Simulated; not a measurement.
# Ba2NZn2P2Ca, r2SCAN: a self-consistent calculation at fixed positions

Program: an electronic-structure code (development build), plane waves with its own PAW datasets. The cell is a stack of two films. It was generated, and needn't be a real material.

## Input

Lengths are in Å, energies in eV and positions fractional. Keys for the starting density, mixing and convergence are left out.

```yaml
crystal:
  lattice:
    - [4.137331, -0.025759, -0.005148]
    - [2.090971, -3.586547, 0.010766]
    - [-0.018656, -0.055824, 14.90288]
  atoms:
    - { symbol: Ba, position: [0.768551, 0.269288, 0.151555] }
    - { symbol: Ba, position: [0.083593, 0.601591, 0.358885] }
    - { symbol: "N", position: [0.43536, 0.932669, 0.256146] }
    - { symbol: Zn, position: [0.268938, 0.932547, 0.58071] }
    - { symbol: Zn, position: [0.618599, 0.272736, 0.924757] }
    - { symbol: P, position: [0.284124, 0.937248, 0.874349] }
    - { symbol: P, position: [0.604246, 0.262554, 0.632009] }
    - { symbol: Ca, position: [0.951428, 0.582448, 0.753029] }
kpoints:
  mp_grid: { grid: [5, 5, 2], shift: [0.0, 0.5, 0.5] }
magnetization:
  spin_polarized: false
scf:
  occupations: { method: fermi_dirac }
  lower_state_search: "off"
hamiltonian:
  pseudopotentials: { kind: paw }
  xc: r2scan
basis:
  ecutwfc: 500
```

## Result

- Free energy: -22309.8368 eV per cell, -2788.7296 eV per atom (its zero depends on the PAW datasets)
- Energy extrapolated to zero smearing: -22309.7760 eV per cell
- Valence electrons: 69
- k-points at the start of the run: 25
- Spin: not polarised

Electrons near each atom are the smooth valence density's integral over a sphere (radii in Å: Ba 1.40, N 1.02, Zn 1.40, P 1.39, Ca 1.40). The spheres may overlap, only waves up to 11 Å⁻¹ are summed, and the values aren't ionic charges.

| Atom | Electrons |
|---|---|
| Ba 1 | 7.37 |
| Ba 2 | 7.38 |
| N 3 | 4.61 |
| Zn 4 | 11.14 |
| Zn 5 | 11.16 |
| P 6 | 4.47 |
| P 7 | 4.47 |
| Ca 8 | 8.39 |

Long-wave Fourier components of the smooth valence density, as its integral over the cell times exp(-iG·r), in electrons:

| h k l | d, Å | Re | Im |
|---|---|---|---|
| 0 0 1 | 14.902 | -0.19 | 7.75 |
| 0 0 2 | 7.451 | -5.95 | 0.60 |
| 0 0 3 | 4.968 | 1.00 | 17.7 |
| 0 0 4 | 3.726 | -9.52 | 0.88 |
| 1 1 0 | 3.600 | 5.65 | -2.20 |
| 0 1 0 | 3.573 | 3.28 | -3.81 |
| 1 0 0 | 3.561 | -3.68 | -1.35 |
| 1 1 1 | 3.501 | 6.62 | 7.29 |
| 1 1 -1 | 3.498 | 6.78 | 6.22 |
| 0 1 1 | 3.481 | -4.55 | -14.3 |
| 0 1 -1 | 3.469 | -5.46 | -12.1 |
| 1 0 -1 | 3.468 | -6.42 | 13.7 |
| 1 0 1 | 3.459 | -5.39 | 15.7 |
| 1 1 2 | 3.244 | 0.49 | -3.53 |

This state isn't known to be the ground state.
